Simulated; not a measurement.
# Ba3Ge2Br2Pt5, LDA: a self-consistent calculation at fixed positions

Program: an electronic-structure code (development build), plane waves with its own PAW datasets. The cell is a known structure type with other elements put in, at an estimated volume. It was generated, and needn't be a real material.

## Input

Lengths are in Å, energies in eV and positions fractional. Keys for the starting density, mixing and convergence are left out.

```yaml
crystal:
  lattice:
    - [0.0, 4.368876, 0.0]
    - [4.368876, 0.0, 0.0]
    - [2.184438, 2.184438, -13.274828]
  atoms:
    - { symbol: Ba, position: [0.5, 0.5, 0.0] }
    - { symbol: Ba, position: [0.3448, 0.3448, 0.3104] }
    - { symbol: Ba, position: [0.6552, 0.6552, 0.6896] }
    - { symbol: Ge, position: [0.0794, 0.0794, 0.8412] }
    - { symbol: Ge, position: [0.9206, 0.9206, 0.1588] }
    - { symbol: Br, position: [0.2048, 0.2048, 0.5904] }
    - { symbol: Br, position: [0.7952, 0.7952, 0.4096] }
    - { symbol: Pt, position: [0.5896, 0.0896, 0.8208] }
    - { symbol: Pt, position: [0.0896, 0.5896, 0.8208] }
    - { symbol: Pt, position: [0.4104, 0.9104, 0.1792] }
    - { symbol: Pt, position: [0.9104, 0.4104, 0.1792] }
    - { symbol: Pt, position: [0.0, 0.0, 0.0] }
kpoints:
  mp_grid: { grid: [4, 4, 2], shift: [0.5, 0.5, 0.0] }
magnetization:
  spin_polarized: false
scf:
  occupations: { method: fermi_dirac }
  lower_state_search: "off"
hamiltonian:
  pseudopotentials: { kind: paw }
  xc: lda
basis:
  ecutwfc: 420
```

## Result

- Free energy: -92386.2100 eV per cell, -7698.8508 eV per atom (its zero depends on the PAW datasets)
- Energy extrapolated to zero smearing: -92386.1671 eV per cell
- Valence electrons: 162
- k-points at the start of the run: 12
- Spin: not polarised

Electrons near each atom are the smooth valence density's integral over a sphere (radii in Å: Ba 1.40, Ge 1.40, Br 1.40, Pt 1.40). The spheres may overlap, only waves up to 11 Å⁻¹ are summed, and the values aren't ionic charges.

| Atom | Electrons |
|---|---|
| Ba 1 | 7.57 |
| Ba 2 | 7.63 |
| Ba 3 | 7.63 |
| Ge 4 | 15.05 |
| Ge 5 | 15.05 |
| Br 6 | 6.07 |
| Br 7 | 6.07 |
| Pt 8 | 17.53 |
| Pt 9 | 17.53 |
| Pt 10 | 17.53 |
| Pt 11 | 17.53 |
| Pt 12 | 17.71 |

Long-wave Fourier components of the smooth valence density, as its integral over the cell times exp(-iG·r), in electrons:

| h k l | d, Å | Re | Im |
|---|---|---|---|
| 0 0 1 | 13.275 | 53.5 | 0.00 |
| 0 0 2 | 6.637 | -33.5 | 0.00 |
| 0 0 3 | 4.425 | -45.9 | 0.00 |
| 0 1 0 | 4.311 | 24.4 | 0.00 |
| 0 1 1 | 4.311 | 24.4 | 0.00 |
| 1 0 0 | 4.311 | 24.4 | 0.00 |
| 1 0 1 | 4.311 | 24.4 | 0.00 |
| 0 1 2 | 3.917 | 13.4 | 0.00 |
| 0 1 -1 | 3.917 | 13.4 | 0.00 |
| 1 0 2 | 3.917 | 13.4 | 0.00 |
| 1 0 -1 | 3.917 | 13.4 | 0.00 |
| 0 1 3 | 3.374 | -2.83 | 0.00 |
| 0 1 -2 | 3.374 | -2.83 | 0.00 |
| 1 0 3 | 3.374 | -2.83 | 0.00 |

This state isn't known to be the ground state.
